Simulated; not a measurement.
# Ir4Ce4Si4, revPBE: a self-consistent calculation at fixed positions

Program: an electronic-structure code (development build), plane waves with its own PAW datasets. The cell is a slab in vacuum. It was generated, and needn't be a real material.

## Input

Lengths are in Å, energies in eV and positions fractional. Keys for the starting density, mixing and convergence are left out.

```yaml
crystal:
  lattice:
    - [7.137996, 0.0, 0.0]
    - [0.144806, 4.325247, 0.0]
    - [0.0, 0.0, 17.830667]
  atoms:
    - { symbol: Ir, position: [0.347048, 0.237591, 0.084747] }
    - { symbol: Ir, position: [0.194219, 0.765626, 0.322916] }
    - { symbol: Ir, position: [0.879955, 0.251012, 0.379064] }
    - { symbol: Ir, position: [0.666234, 0.728256, 0.143266] }
    - { symbol: Ce, position: [0.021557, 0.270994, 0.200454] }
    - { symbol: Ce, position: [0.540517, 0.75749, 0.43275] }
    - { symbol: Ce, position: [0.496858, 0.25494, 0.268639] }
    - { symbol: Ce, position: [0.003859, 0.747946, 0.034567] }
    - { symbol: Si, position: [0.248954, 0.275416, 0.406596] }
    - { symbol: Si, position: [0.32117, 0.766813, 0.169779] }
    - { symbol: Si, position: [0.706411, 0.239389, 0.061476] }
    - { symbol: Si, position: [0.820712, 0.740943, 0.284513] }
kpoints:
  mp_grid: { grid: [3, 4, 1], shift: [0.5, 0.5, 0.0] }
magnetization:
  spin_polarized: false
scf:
  occupations: { method: fermi_dirac, width: 0.0485 }
  lower_state_search: "off"
hamiltonian:
  pseudopotentials: { kind: paw }
  xc: revpbe
basis:
  ecutwfc: 420
```

## Result

- Free energy: -76663.9691 eV per cell, -6388.6641 eV per atom (its zero depends on the PAW datasets)
- Energy extrapolated to zero smearing: -76663.8578 eV per cell
- Valence electrons: 132
- k-points at the start of the run: 6
- Spin: not polarised

Electrons near each atom are the smooth valence density's integral over a sphere (radii in Å: Ir 1.40, Ce 1.40, Si 1.40). The spheres may overlap, only waves up to 11 Å⁻¹ are summed, and the values aren't ionic charges.

| Atom | Electrons |
|---|---|
| Ir 1 | 15.72 |
| Ir 2 | 15.75 |
| Ir 3 | 15.62 |
| Ir 4 | 15.82 |
| Ce 5 | 9.33 |
| Ce 6 | 9.28 |
| Ce 7 | 9.31 |
| Ce 8 | 9.28 |
| Si 9 | 3.21 |
| Si 10 | 3.38 |
| Si 11 | 3.22 |
| Si 12 | 3.22 |

Long-wave Fourier components of the smooth valence density, as the integral over the cell of the density times exp(-iG·r), in electrons:

| h k l | d, Å | Re | Im |
|---|---|---|---|
| 0 0 1 | 17.831 | 9.64 | -88.9 |
| 0 0 2 | 8.915 | -8.26 | -1.85 |
| 1 0 0 | 7.134 | -0.68 | -2.69 |
| 1 0 1 | 6.623 | -5.19 | -2.63 |
| 1 0 -1 | 6.623 | -0.32 | -3.53 |
| 0 0 3 | 5.944 | 11.4 | -33.1 |
| 1 0 2 | 5.570 | -0.44 | 15.7 |
| 1 0 -2 | 5.570 | -3.45 | -10.9 |
| 1 0 3 | 4.566 | 21.8 | -7.61 |
| 1 0 -3 | 4.566 | 13.5 | -17.5 |
| 0 0 4 | 4.458 | -23.7 | -11.8 |
| 0 1 0 | 4.325 | -0.62 | -0.42 |
| 0 1 1 | 4.203 | -1.91 | 0.91 |
| 0 1 -1 | 4.203 | 0.33 | -0.81 |

This state isn't known to be the ground state. Spin polarisation was switched off, and a magnetic state may lie much lower.
